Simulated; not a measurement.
# GeLa2I2Br, PBE0: a self-consistent calculation at fixed positions

Program: an electronic-structure code (development build), plane waves with its own PAW datasets. The cell is a crystal's, with a point defect. It was generated, and needn't be a real material.

## Input

Lengths are in Å, energies in eV and positions fractional. Keys for the starting density, mixing and convergence are left out.

```yaml
crystal:
  lattice:
    - [2.435855, 4.096932, -0.076664]
    - [-2.405619, 4.079475, -0.056403]
    - [-2.464994, 1.167078, 11.951465]
  atoms:
    - { symbol: Ge, position: [0.958533, 0.984106, 0.994792] }
    - { symbol: La, position: [0.387828, 0.215088, 0.160186] }
    - { symbol: La, position: [0.575645, 0.848316, 0.848957] }
    - { symbol: I, position: [0.791674, 0.433203, 0.351528] }
    - { symbol: I, position: [0.217765, 0.612646, 0.661877] }
    - { symbol: Br, position: [0.580792, 0.866121, 0.470161] }
kpoints:
  mp_grid: { grid: [3, 3, 1], shift: [0, 0, 0] }
magnetization:
  spin_polarized: false
scf:
  occupations: { method: fermi_dirac }
hamiltonian:
  pseudopotentials: { kind: paw }
  xc: pbe0
basis:
  ecutwfc: 420
```

## Result

The hybrid ran on the mesh above. Its free energy and density were then corrected to a 4×5×2 mesh, by adding the change that a PBE run showed between the two meshes.

- Free energy: -34624.7612 eV per cell, -5770.7935 eV per atom (its zero depends on the PAW datasets)
- Valence electrons: 77
- k-points at the start of the run: 5
- Spin: not polarised

Electrons near each atom are the smooth valence density's integral over a sphere (radii in Å: Ge 1.40, La 1.40, I 1.40, Br 1.40). The spheres may overlap, only waves up to 11 Å⁻¹ are summed, and the values aren't ionic charges.

| Atom | Electrons |
|---|---|
| Ge 1 | 12.85 |
| La 2 | 7.95 |
| La 3 | 8.01 |
| I 4 | 15.08 |
| I 5 | 15.08 |
| Br 6 | 6.12 |

Long-wave Fourier components of the smooth valence density, as its integral over the cell times exp(-iG·r), in electrons:

| h k l | d, Å | Re | Im |
|---|---|---|---|
| 0 0 1 | 11.959 | 0.06 | -0.30 |
| 0 0 2 | 5.979 | 1.23 | 4.08 |
| 1 0 0 | 4.139 | 3.13 | 3.71 |
| 0 1 1 | 4.121 | 3.66 | -1.04 |
| 1 0 -1 | 4.091 | -9.17 | -0.41 |
| 1 1 0 | 4.075 | 4.70 | 2.13 |
| 0 1 0 | 4.054 | -2.11 | 6.50 |
| 0 0 3 | 3.986 | 20.5 | -3.25 |
| 1 1 1 | 3.957 | -9.67 | 11.5 |
| 1 1 -1 | 3.764 | 18.7 | 2.71 |
| 0 1 2 | 3.755 | 20.8 | 3.99 |
| 1 0 1 | 3.754 | 20.5 | -0.03 |
| 1 0 -2 | 3.648 | 35.6 | 7.67 |
| 0 1 -1 | 3.608 | 38.8 | -5.33 |

This state isn't known to be the ground state.
